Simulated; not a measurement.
# KAlS2O8, PBEsol: a self-consistent calculation at fixed positions

Program: an electronic-structure code (development build), plane waves with its own PAW datasets. The cell is strained, with displaced atoms. It was generated, and needn't be a real material.

## Input

Lengths are in Å, energies in eV and positions fractional. Keys for the starting density, mixing and convergence are left out.

```yaml
crystal:
  lattice:
    - [4.677757, -0.020118, -0.016414]
    - [-2.356301, 3.993941, 0.003612]
    - [-0.027764, -0.008975, 7.868538]
  atoms:
    - { symbol: K, position: [0.002983, 0.012843, 0.999434] }
    - { symbol: Al, position: [0.012605, 0.002275, 0.493348] }
    - { symbol: S, position: [0.327256, 0.661199, 0.214925] }
    - { symbol: S, position: [0.665163, 0.325211, 0.782042] }
    - { symbol: O, position: [0.333772, 0.658476, 0.019415] }
    - { symbol: O, position: [0.697465, 0.343293, 0.98562] }
    - { symbol: O, position: [0.335534, 0.360861, 0.314945] }
    - { symbol: O, position: [0.676715, 0.005112, 0.314166] }
    - { symbol: O, position: [0.009682, 0.684114, 0.318534] }
    - { symbol: O, position: [0.344241, 0.331488, 0.679158] }
    - { symbol: O, position: [0.981288, 0.653772, 0.680596] }
    - { symbol: O, position: [0.677464, 0.012443, 0.688335] }
kpoints:
  mp_grid: { grid: [5, 5, 3], shift: [0.5, 0.5, 0.0] }
magnetization:
  spin_polarized: false
scf:
  occupations: { method: gaussian, width: 0.0163 }
  lower_state_search: "off"
hamiltonian:
  pseudopotentials: { kind: paw }
  xc: pbesol
basis:
  ecutwfc: 420
```

## Result

- Free energy: -8291.7178 eV per cell, -690.9765 eV per atom (its zero depends on the PAW datasets)
- Energy extrapolated to zero smearing: -8291.7178 eV per cell
- Valence electrons: 72
- k-points at the start of the run: 38
- Spin: not polarised

Electrons near each atom are the smooth valence density's integral over a sphere (radii in Å: K 1.40, Al 1.40, S 1.32, O 0.95). The spheres may overlap, only waves up to 11 Å⁻¹ are summed, and the values aren't ionic charges.

| Atom | Electrons |
|---|---|
| K 1 | 7.94 |
| Al 2 | 2.05 |
| S 3 | 7.32 |
| S 4 | 7.21 |
| O 5 | 5.74 |
| O 6 | 5.67 |
| O 7 | 5.71 |
| O 8 | 5.58 |
| O 9 | 5.61 |
| O 10 | 5.62 |
| O 11 | 5.65 |
| O 12 | 5.66 |

Long-wave Fourier components of the smooth valence density, as the integral over the cell of the density times exp(-iG·r), in electrons:

| h k l | d, Å | Re | Im |
|---|---|---|---|
| 0 0 1 | 7.868 | 5.34 | -0.27 |
| 1 -1 0 | 4.049 | -1.31 | 1.12 |
| 1 0 0 | 4.019 | -0.07 | 1.03 |
| 0 1 0 | 3.984 | -2.20 | -0.65 |
| 0 0 2 | 3.934 | -9.56 | -0.48 |
| 1 -1 -1 | 3.608 | -7.58 | 1.54 |
| 1 -1 1 | 3.593 | 6.00 | 0.78 |
| 1 0 -1 | 3.589 | 7.22 | 0.35 |
| 1 0 1 | 3.568 | -6.38 | 0.06 |
| 0 1 -1 | 3.558 | -6.88 | -0.74 |
| 0 1 1 | 3.551 | 6.54 | -0.25 |
| 1 -1 -2 | 2.829 | 0.32 | 0.11 |
| 1 0 -2 | 2.821 | 5.99 | -1.03 |
| 1 -1 2 | 2.815 | 4.26 | -0.06 |

This state isn't known to be the ground state.
